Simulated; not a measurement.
# As4Nb5Pd4, LDA +U: a self-consistent calculation at fixed positions

Program: an electronic-structure code (development build), plane waves with its own PAW datasets. The cell is strained, with displaced atoms. It was generated, and needn't be a real material.

## Input

Lengths are in Å, energies in eV and positions fractional. Keys for the starting density, mixing and convergence are left out.

```yaml
crystal:
  lattice:
    - [-0.055115, -0.012706, 3.872956]
    - [5.236332, -5.283054, 1.877986]
    - [5.253419, 5.245025, -2.030019]
  atoms:
    - { symbol: As, position: [0.263409, 0.830644, 0.316905] }
    - { symbol: As, position: [0.046825, 0.702274, 0.808712] }
    - { symbol: As, position: [0.783711, 0.184961, 0.688072] }
    - { symbol: As, position: [0.9455, 0.308359, 0.192771] }
    - { symbol: Nb, position: [0.370792, 0.934522, 0.704039] }
    - { symbol: Nb, position: [0.311955, 0.310678, 0.936409] }
    - { symbol: Nb, position: [0.631672, 0.066482, 0.302643] }
    - { symbol: Nb, position: [0.691464, 0.694477, 0.082154] }
    - { symbol: Pd, position: [0.106307, 0.307827, 0.500616] }
    - { symbol: Pd, position: [0.410594, 0.465502, 0.304956] }
    - { symbol: Pd, position: [0.886786, 0.709711, 0.458916] }
    - { symbol: Pd, position: [0.594491, 0.515969, 0.692755] }
    - { symbol: Nb, position: [0.979346, 0.004877, 0.988962] }
kpoints:
  mp_grid: { grid: [5, 3, 3], shift: [0.0, 0.0, 0.0] }
magnetization:
  spin_polarized: false
scf:
  occupations: { method: methfessel_paxton, width: 0.0222 }
  lower_state_search: "off"
hamiltonian:
  pseudopotentials: { kind: paw }
  xc: lda
  hubbard:
    projectors: all-electron-ortho-atomic
    sites: [{ species: Nb, l: d, u_eff: 3.94 }]
basis:
  ecutwfc: 420
```

## Result

- Free energy: -68668.3641 eV per cell, -5282.1819 eV per atom (its zero depends on the PAW datasets)
- Energy extrapolated to zero smearing: -68668.3639 eV per cell
- Valence electrons: 197
- k-points at the start of the run: 23
- Spin: not polarised

Electrons near each atom are the smooth valence density's integral over a sphere (radii in Å: As 1.40, Nb 1.40, Pd 1.40). The spheres may overlap, only waves up to 11 Å⁻¹ are summed, and the values aren't ionic charges.

| Atom | Electrons |
|---|---|
| As 1 | 14.66 |
| As 2 | 14.50 |
| As 3 | 14.56 |
| As 4 | 14.81 |
| Nb 5 | 11.31 |
| Nb 6 | 11.21 |
| Nb 7 | 11.32 |
| Nb 8 | 11.18 |
| Pd 9 | 17.65 |
| Pd 10 | 17.62 |
| Pd 11 | 17.61 |
| Pd 12 | 17.49 |
| Nb 13 | 11.49 |

Eigenvalues of the Hubbard occupation matrices (for one spin):

- Nb 5 4d: 0.32 0.39 0.40 0.50 0.60
- Nb 6 4d: 0.29 0.39 0.42 0.49 0.61
- Nb 7 4d: 0.35 0.41 0.43 0.47 0.55
- Nb 8 4d: 0.31 0.34 0.43 0.53 0.58
- Nb 13 4d: 0.28 0.30 0.51 0.53 0.57

Long-wave Fourier components of the smooth valence density, as its integral over the cell times exp(-iG·r), in electrons:

| h k l | d, Å | Re | Im |
|---|---|---|---|
| 0 1 0 | 7.453 | -15.4 | -1.95 |
| 0 0 1 | 7.398 | -20.2 | -4.41 |
| 0 1 -1 | 5.258 | 12.0 | -1.54 |
| 0 1 1 | 5.243 | 8.74 | 1.82 |
| 0 2 0 | 3.726 | -20.7 | 7.78 |
| 0 0 2 | 3.699 | -23.1 | 7.45 |
| 1 0 -1 | 3.667 | 7.90 | -0.96 |
| 1 1 -1 | 3.641 | 6.32 | -4.20 |
| 1 0 0 | 3.625 | 11.9 | 2.34 |
| 1 1 0 | 3.599 | 8.12 | -1.29 |
| 0 2 -1 | 3.332 | -13.4 | -6.01 |
| 0 2 1 | 3.324 | 24.1 | -0.83 |
| 0 1 -2 | 3.317 | 19.7 | -2.89 |
| 0 1 2 | 3.310 | -12.9 | 0.97 |

This state isn't known to be the ground state.
